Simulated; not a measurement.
# Yb4Rh4In4, r2SCAN: a self-consistent calculation at fixed positions

Program: an electronic-structure code (development build), plane waves with its own PAW datasets. The cell is a known structure type with other elements put in, at an estimated volume. It was generated, and needn't be a real material.

## Input

Lengths are in Å, energies in eV and positions fractional. Keys for the starting density, mixing and convergence are left out.

```yaml
crystal:
  lattice:
    - [7.31113, 0.0, 0.0]
    - [0.0, 4.461725, 0.0]
    - [0.0, 0.0, 8.535238]
  atoms:
    - { symbol: Yb, position: [0.03427, 0.25, 0.67825] }
    - { symbol: Yb, position: [0.46573, 0.75, 0.17825] }
    - { symbol: Yb, position: [0.53427, 0.25, 0.82175] }
    - { symbol: Yb, position: [0.96573, 0.75, 0.32175] }
    - { symbol: Rh, position: [0.2647, 0.25, 0.37582] }
    - { symbol: Rh, position: [0.2353, 0.75, 0.87582] }
    - { symbol: Rh, position: [0.7647, 0.25, 0.12418] }
    - { symbol: Rh, position: [0.7353, 0.75, 0.62418] }
    - { symbol: In, position: [0.13678, 0.25, 0.05922] }
    - { symbol: In, position: [0.36322, 0.75, 0.55922] }
    - { symbol: In, position: [0.63678, 0.25, 0.44078] }
    - { symbol: In, position: [0.86322, 0.75, 0.94078] }
kpoints:
  mp_grid: { grid: [3, 4, 2], shift: [0.5, 0.5, 0.0] }
magnetization:
  spin_polarized: false
scf:
  occupations: { method: fermi_dirac, width: 0.0296 }
  lower_state_search: standard
hamiltonian:
  pseudopotentials: { kind: paw }
  xc: r2scan
basis:
  ecutwfc: 500
```

## Result

- Free energy: -103339.6299 eV per cell, -8611.6358 eV per atom (its zero depends on the PAW datasets)
- Energy extrapolated to zero smearing: -103339.6049 eV per cell
- Valence electrons: 216
- k-points at the start of the run: 8
- Spin: not polarised

Electrons near each atom are the smooth valence density's integral over a sphere (radii in Å: Yb 1.40, Rh 1.40, In 1.40). The spheres may overlap, only waves up to 11 Å⁻¹ are summed, and the values aren't ionic charges.

| Atom | Electrons |
|---|---|
| Yb 1 | 21.96 |
| Yb 2 | 21.96 |
| Yb 3 | 21.96 |
| Yb 4 | 21.96 |
| Rh 5 | 16.22 |
| Rh 6 | 16.22 |
| Rh 7 | 16.22 |
| Rh 8 | 16.22 |
| In 9 | 11.53 |
| In 10 | 11.53 |
| In 11 | 11.53 |
| In 12 | 11.53 |

Long-wave Fourier components of the smooth valence density, as its integral over the cell times exp(-iG·r), in electrons:

| h k l | d, Å | Re | Im |
|---|---|---|---|
| 1 0 1 | 5.553 | -5.49 | 0.00 |
| 1 0 -1 | 5.553 | -5.49 | 0.00 |
| 0 0 2 | 4.268 | -19.1 | 0.00 |
| 0 1 1 | 3.954 | 17.6 | 0.00 |
| 0 1 -1 | 3.954 | -17.6 | 0.00 |
| 1 0 2 | 3.686 | 19.4 | 0.00 |
| 1 0 -2 | 3.686 | -19.4 | 0.00 |
| 2 0 0 | 3.656 | 11.9 | 0.00 |
| 1 1 1 | 3.478 | 16.7 | 0.00 |
| 1 1 -1 | 3.478 | 16.7 | 0.00 |
| 1 -1 1 | 3.478 | -16.7 | 0.00 |
| 1 -1 -1 | 3.478 | -16.7 | 0.00 |
| 2 0 1 | 3.360 | 20.5 | 0.00 |
| 2 0 -1 | 3.360 | -20.5 | 0.00 |

This state isn't known to be the ground state.
